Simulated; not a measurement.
# GaHSnBa, r2SCAN: a self-consistent calculation at fixed positions

Program: an electronic-structure code (development build), plane waves with its own PAW datasets. The cell is strained, with displaced atoms. It was generated, and needn't be a real material.

## Input

Lengths are in Å, energies in eV and positions fractional. Keys for the starting density, mixing and convergence are left out.

```yaml
crystal:
  lattice:
    - [4.619746, 0.106583, -0.055464]
    - [-2.217569, 4.043603, 0.031736]
    - [-0.065542, 0.005464, 5.356402]
  atoms:
    - { symbol: Ga, position: [0.653174, 0.313604, 0.565679] }
    - { symbol: H, position: [0.678575, 0.357072, 0.893607] }
    - { symbol: Sn, position: [0.336518, 0.6711, 0.474958] }
    - { symbol: Ba, position: [0.974832, 0.991176, 0.99225] }
kpoints:
  mp_grid: { grid: [5, 5, 4], shift: [0.0, 0.5, 0.0] }
magnetization:
  spin_polarized: false
scf:
  occupations: { method: fermi_dirac, width: 0.0396 }
  lower_state_search: "off"
hamiltonian:
  pseudopotentials: { kind: paw }
  xc: r2scan
basis:
  ecutwfc: 500
```

## Result

- Free energy: -15811.6263 eV per cell, -3952.9066 eV per atom (its zero depends on the PAW datasets)
- Energy extrapolated to zero smearing: -15811.6263 eV per cell
- Valence electrons: 38
- k-points at the start of the run: 51
- Spin: not polarised

Electrons near each atom are the smooth valence density's integral over a sphere (radii in Å: Ga 1.40, H 0.66, Sn 1.40, Ba 1.40). The spheres may overlap, only waves up to 11 Å⁻¹ are summed, and the values aren't ionic charges.

| Atom | Electrons |
|---|---|
| Ga 1 | 12.04 |
| H 2 | 0.66 |
| Sn 3 | 12.33 |
| Ba 4 | 7.34 |

Long-wave Fourier components of the smooth valence density, as the integral over the cell of the density times exp(-iG·r), in electrons:

| h k l | d, Å | Re | Im |
|---|---|---|---|
| 0 0 1 | 5.355 | -14.3 | 3.62 |
| 1 0 0 | 4.101 | -6.49 | 1.40 |
| 0 1 0 | 4.094 | -4.28 | -0.97 |
| 1 -1 0 | 3.944 | -5.99 | -0.29 |
| 1 0 -1 | 3.288 | 18.0 | 2.93 |
| 0 1 1 | 3.257 | 16.1 | -0.76 |
| 0 1 -1 | 3.248 | 5.86 | 1.07 |
| 1 0 1 | 3.225 | 8.13 | -0.07 |
| 1 -1 -1 | 3.210 | 7.67 | 1.10 |
| 1 -1 1 | 3.143 | 16.9 | -1.49 |
| 0 0 2 | 2.678 | 15.5 | -3.07 |
| 1 1 0 | 2.397 | 16.8 | 1.61 |
| 2 -1 0 | 2.308 | 16.2 | 0.72 |
| 1 -2 0 | 2.304 | 16.1 | -0.81 |

This state isn't known to be the ground state.
